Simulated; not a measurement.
# Pb2Ti2S6, r2SCAN: a self-consistent calculation at fixed positions

Program: an electronic-structure code (development build), plane waves with its own PAW datasets. The cell is a known structure type with other elements put in, at an estimated volume. It was generated, and needn't be a real material.

## Input

Lengths are in Å, energies in eV and positions fractional. Keys for the starting density, mixing and convergence are left out.

```yaml
crystal:
  lattice:
    - [4.48928463, 4.48928463, 0.0]
    - [4.48928463, -4.48928463, 0.0]
    - [0.0, 0.0, 4.7332766]
  atoms:
    - { symbol: Pb, position: [0.0, 0.0, 0.0] }
    - { symbol: Pb, position: [0.5, 0.5, 0.0] }
    - { symbol: Ti, position: [0.0, 0.5, 0.5347] }
    - { symbol: Ti, position: [0.5, 0.0, 0.5347] }
    - { symbol: S, position: [0.0, 0.5, 0.102] }
    - { symbol: S, position: [0.5, 0.0, 0.102] }
    - { symbol: S, position: [0.25, 0.25, 0.605] }
    - { symbol: S, position: [0.75, 0.75, 0.605] }
    - { symbol: S, position: [0.25, 0.75, 0.605] }
    - { symbol: S, position: [0.75, 0.25, 0.605] }
kpoints:
  mp_grid: { grid: [3, 3, 4], shift: [0.5, 0.5, 0.0] }
magnetization:
  spin_polarized: false
scf:
  occupations: { method: gaussian, width: 0.1903 }
hamiltonian:
  pseudopotentials: { kind: paw }
  xc: r2scan
total_charge: 2
basis:
  ecutwfc: 500
```

## Result

- Free energy: -34312.5771 eV per cell, -3431.2577 eV per atom (its zero depends on the PAW datasets)
- Energy extrapolated to zero smearing: -34312.5606 eV per cell
- Valence electrons: 86
- k-points at the start of the run: 9
- Spin: not polarised

Electrons near each atom are the smooth valence density's integral over a sphere (radii in Å: Pb 1.40, Ti 1.40, S 1.32). The spheres may overlap, only waves up to 11 Å⁻¹ are summed, and the values aren't ionic charges.

| Atom | Electrons |
|---|---|
| Pb 1 | 11.71 |
| Pb 2 | 11.71 |
| Ti 3 | 11.66 |
| Ti 4 | 11.66 |
| S 5 | 5.42 |
| S 6 | 5.42 |
| S 7 | 5.39 |
| S 8 | 5.39 |
| S 9 | 5.39 |
| S 10 | 5.39 |

Long-wave Fourier components of the smooth valence density, as its integral over the cell times exp(-iG·r), in electrons:

| h k l | d, Å | Re | Im |
|---|---|---|---|
| 0 0 1 | 4.733 | -4.40 | 9.33 |
| 1 1 0 | 4.489 | -6.62 | 0.00 |
| 1 -1 0 | 4.489 | -6.62 | 0.00 |
| 1 1 1 | 3.257 | 26.4 | 0.34 |
| 1 1 -1 | 3.257 | 26.4 | -0.34 |
| 1 -1 1 | 3.257 | 26.4 | 0.34 |
| 1 -1 -1 | 3.257 | 26.4 | -0.34 |
| 0 2 0 | 3.174 | 25.0 | 0.00 |
| 2 0 0 | 3.174 | 25.0 | 0.00 |
| 0 2 1 | 2.636 | 9.83 | -4.75 |
| 0 2 -1 | 2.636 | 9.83 | 4.75 |
| 2 0 1 | 2.636 | 9.83 | -4.75 |
| 2 0 -1 | 2.636 | 9.83 | 4.75 |
| 0 0 2 | 2.367 | 23.9 | -13.7 |

This state isn't known to be the ground state.
